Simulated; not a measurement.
# YZn5, PBE0: a self-consistent calculation at fixed positions

Program: an electronic-structure code (development build), plane waves with its own PAW datasets. The cell is a known structure type with other elements put in, then strained and with its atoms displaced. It was generated, and needn't be a real material.

## Input

Lengths are in Å, energies in eV and positions fractional. Keys for the starting density, mixing and convergence are left out.

```yaml
crystal:
  lattice:
    - [2.773523, 4.794676, -0.003457]
    - [-2.767859, 4.791406, 0.004263]
    - [-0.006066, 0.000365, 4.349842]
  atoms:
    - { symbol: "Y", position: [0.944381, 0.051992, 0.017908] }
    - { symbol: Zn, position: [0.478499, 0.504083, 0.552469] }
    - { symbol: Zn, position: [0.559011, 0.958218, 0.49232] }
    - { symbol: Zn, position: [0.958611, 0.515721, 0.49379] }
    - { symbol: Zn, position: [0.282338, 0.324427, 0.011507] }
    - { symbol: Zn, position: [0.65476, 0.656053, 0.989859] }
kpoints:
  mp_grid: { grid: [2, 2, 3], shift: [0, 0, 0] }
magnetization:
  spin_polarized: false
scf:
  occupations: { method: fermi_dirac, width: 0.0161 }
hamiltonian:
  pseudopotentials: { kind: paw }
  xc: pbe0
basis:
  ecutwfc: 420
```

## Result

The hybrid ran on the mesh above. Its free energy and density were then corrected to a 4×4×4 mesh, by adding the change that a PBE run showed between the two meshes.

- Free energy: -20447.0306 eV per cell, -3407.8384 eV per atom (its zero depends on the PAW datasets)
- Valence electrons: 71
- k-points at the start of the run: 8
- Spin: not polarised

Electrons near each atom are the smooth valence density's integral over a sphere (radii in Å: Y 1.40, Zn 1.40). The spheres may overlap, only waves up to 11 Å⁻¹ are summed, and the values aren't ionic charges.

| Atom | Electrons |
|---|---|
| Y 1 | 8.69 |
| Zn 2 | 11.21 |
| Zn 3 | 11.31 |
| Zn 4 | 11.41 |
| Zn 5 | 11.20 |
| Zn 6 | 11.39 |

Long-wave Fourier components of the smooth valence density, as its integral over the cell times exp(-iG·r), in electrons:

| h k l | d, Å | Re | Im |
|---|---|---|---|
| 1 0 0 | 4.800 | -10.4 | 6.11 |
| 0 1 0 | 4.795 | -13.6 | 0.77 |
| 1 1 0 | 4.793 | -14.2 | -2.40 |
| 0 0 1 | 4.350 | -2.29 | 1.46 |
| 1 0 -1 | 3.227 | 6.63 | -0.22 |
| 0 1 1 | 3.226 | 3.77 | -9.27 |
| 1 1 1 | 3.221 | 5.10 | 0.23 |
| 1 1 -1 | 3.221 | 3.88 | -6.32 |
| 1 0 1 | 3.220 | 6.12 | -7.30 |
| 0 1 -1 | 3.218 | 6.09 | -2.18 |
| 1 -1 0 | 2.771 | 13.3 | 8.34 |
| 2 1 0 | 2.769 | 10.3 | -0.37 |
| 1 2 0 | 2.767 | 11.6 | 2.27 |
| 2 0 0 | 2.400 | 12.3 | -0.83 |

This state isn't known to be the ground state.
